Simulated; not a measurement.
# V4O6, r2SCAN +U: a self-consistent calculation at fixed positions

Program: an electronic-structure code (development build), plane waves with its own PAW datasets. The cell is strained, with displaced atoms. It was generated, and needn't be a real material.

## Input

Lengths are in Å, energies in eV and positions fractional. Keys for the starting density, mixing and convergence are left out.

```yaml
crystal:
  lattice:
    - [5.43946611, -0.02961724, 0.00672001]
    - [3.18714231, 4.3820684, -0.00802694]
    - [3.20721116, 1.60447636, 4.04293542]
  atoms:
    - { symbol: V, position: [0.09820765, 0.09831186, 0.09873826], spin: 2.0 }
    - { symbol: V, position: [0.40094384, 0.39588803, 0.40223656], spin: 2.0 }
    - { symbol: V, position: [0.89578208, 0.89443163, 0.90373444], spin: 2.0 }
    - { symbol: V, position: [0.60037121, 0.59792147, 0.59800517], spin: 2.0 }
    - { symbol: O, position: [0.70220637, 0.79895079, 0.24591105], spin: 0.0 }
    - { symbol: O, position: [0.24550113, 0.70391067, 0.80072489], spin: 0.0 }
    - { symbol: O, position: [0.80423842, 0.2446937, 0.69873873], spin: 0.0 }
    - { symbol: O, position: [0.30224066, 0.19216367, 0.75245812], spin: 0.0 }
    - { symbol: O, position: [0.7507985, 0.30214663, 0.19697721], spin: 0.0 }
    - { symbol: O, position: [0.19431099, 0.75611737, 0.29998218], spin: 0.0 }
kpoints:
  mp_grid: { grid: [5, 5, 5], shift: [0.5, 0.0, 0.5] }
magnetization:
  spin_polarized: true
scf:
  occupations: { method: fermi_dirac, width: 0.0246 }
hamiltonian:
  pseudopotentials: { kind: paw }
  xc: r2scan
  hubbard:
    projectors: all-electron-ortho-atomic
    sites: [{ species: V, l: d, u: 6.65, j: 0.73 }]
basis:
  ecutwfc: 500
```

## Result

- Free energy: -15029.4141 eV per cell, -1502.9414 eV per atom (its zero depends on the PAW datasets)
- Energy extrapolated to zero smearing: -15029.4141 eV per cell
- Valence electrons: 88
- k-points at the start of the run: 63
- Spin: collinear
- Total spin moment of the cell: about 0.0 μB

Electrons near each atom are the smooth valence density's integral over a sphere (radii in Å: V 1.40, O 0.95). The spheres may overlap, only waves up to 11 Å⁻¹ are summed, and the values aren't ionic charges. The spin moments are the program's own, from other spheres that don't overlap.

| Atom | Electrons | Spin moment, μB |
|---|---|---|
| V 1 | 18.14 | -0.82 |
| V 2 | 17.60 | -0.96 |
| V 3 | 18.14 | 0.84 |
| V 4 | 17.61 | 0.92 |
| O 5 | 6.80 | -0.12 |
| O 6 | 6.64 | -0.11 |
| O 7 | 6.61 | -0.11 |
| O 8 | 6.75 | 0.11 |
| O 9 | 6.67 | 0.14 |
| O 10 | 6.63 | 0.11 |

Long-wave Fourier components of the smooth valence density, as the integral over the cell of the density times exp(-iG·r), in electrons:

| h k l | d, Å | Re | Im |
|---|---|---|---|
| 1 1 1 | 4.617 | -0.34 | -0.12 |
| 0 1 0 | 4.087 | 0.56 | 0.20 |
| 1 0 0 | 4.085 | 0.31 | 0.44 |
| 0 0 1 | 4.043 | 0.36 | -0.11 |
| 1 0 1 | 3.649 | 21.1 | 0.04 |
| 0 1 1 | 3.622 | 20.7 | 0.68 |
| 1 1 0 | 3.615 | 20.2 | 0.16 |
| 2 1 1 | 2.698 | -32.6 | -0.80 |
| 1 2 1 | 2.687 | -32.6 | -1.32 |
| 1 1 2 | 2.676 | -32.1 | -0.41 |
| 1 -1 0 | 2.477 | 20.5 | -1.00 |
| 0 1 -1 | 2.456 | 20.3 | 0.52 |
| 1 0 -1 | 2.446 | 20.2 | 0.47 |
| 2 1 2 | 2.330 | -0.33 | -0.46 |

This state isn't known to be the ground state.
